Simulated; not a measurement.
# Ti2, PBE: a self-consistent calculation at fixed positions

Program: an electronic-structure code (development build), plane waves with its own PAW datasets. The system is an isolated atom, molecule or cluster in a periodic box.

## Input

Lengths are in Å, energies in eV and positions fractional. Keys for the starting density, mixing and convergence are left out.

```yaml
crystal:
  lattice:
    - [7.242051, 0.0, 0.0]
    - [0.0, 11.534082, 0.0]
    - [0.0, 0.0, 9.319413]
  atoms:
    - { symbol: Ti, position: [0.45177, 0.122932, 0.820787] }
    - { symbol: Ti, position: [0.698603, 0.431185, 0.940162] }
kpoints:
  mp_grid: { grid: [1, 1, 1], shift: [0.0, 0.0, 0.0] }
magnetization:
  spin_polarized: false
scf:
  occupations: { method: fermi_dirac }
  lower_state_search: "off"
hamiltonian:
  pseudopotentials: { kind: paw }
  xc: pbe
basis:
  ecutwfc: 420
```

## Result

- Free energy: -4987.6759 eV per cell, -2493.8380 eV per atom (its zero depends on the PAW datasets)
- Energy extrapolated to zero smearing: -4987.1595 eV per cell
- Valence electrons: 24
- k-points at the start of the run: 1
- Spin: not polarised

Electrons near each atom are the smooth valence density's integral over a sphere (radii in Å: Ti 1.40). The spheres may overlap, only waves up to 11 Å⁻¹ are summed, and the values aren't ionic charges.

| Atom | Electrons |
|---|---|
| Ti 1 | 10.32 |
| Ti 2 | 10.32 |

Long-wave Fourier components of the smooth valence density, as its integral over the cell times exp(-iG·r), in electrons:

| h k l | d, Å | Re | Im |
|---|---|---|---|
| 0 1 0 | 11.534 | -2.20 | -12.8 |
| 0 0 1 | 9.319 | 15.1 | 14.1 |
| 0 1 1 | 7.249 | 2.70 | -4.11 |
| 0 1 -1 | 7.249 | -14.1 | -10.7 |
| 1 0 0 | 7.242 | -13.5 | 6.91 |
| 1 1 0 | 6.133 | -2.00 | -2.67 |
| 1 -1 0 | 6.133 | -5.95 | -19.1 |
| 0 2 0 | 5.767 | 6.67 | -2.36 |
| 1 0 1 | 5.718 | -7.93 | -2.27 |
| 1 0 -1 | 5.718 | -6.25 | 17.3 |
| 1 1 1 | 5.123 | 1.07 | -9.80 |
| 1 1 -1 | 5.123 | 3.92 | 0.70 |
| 1 -1 1 | 5.123 | 8.20 | -17.0 |
| 1 -1 -1 | 5.123 | -14.1 | -8.03 |

This state isn't known to be the ground state.
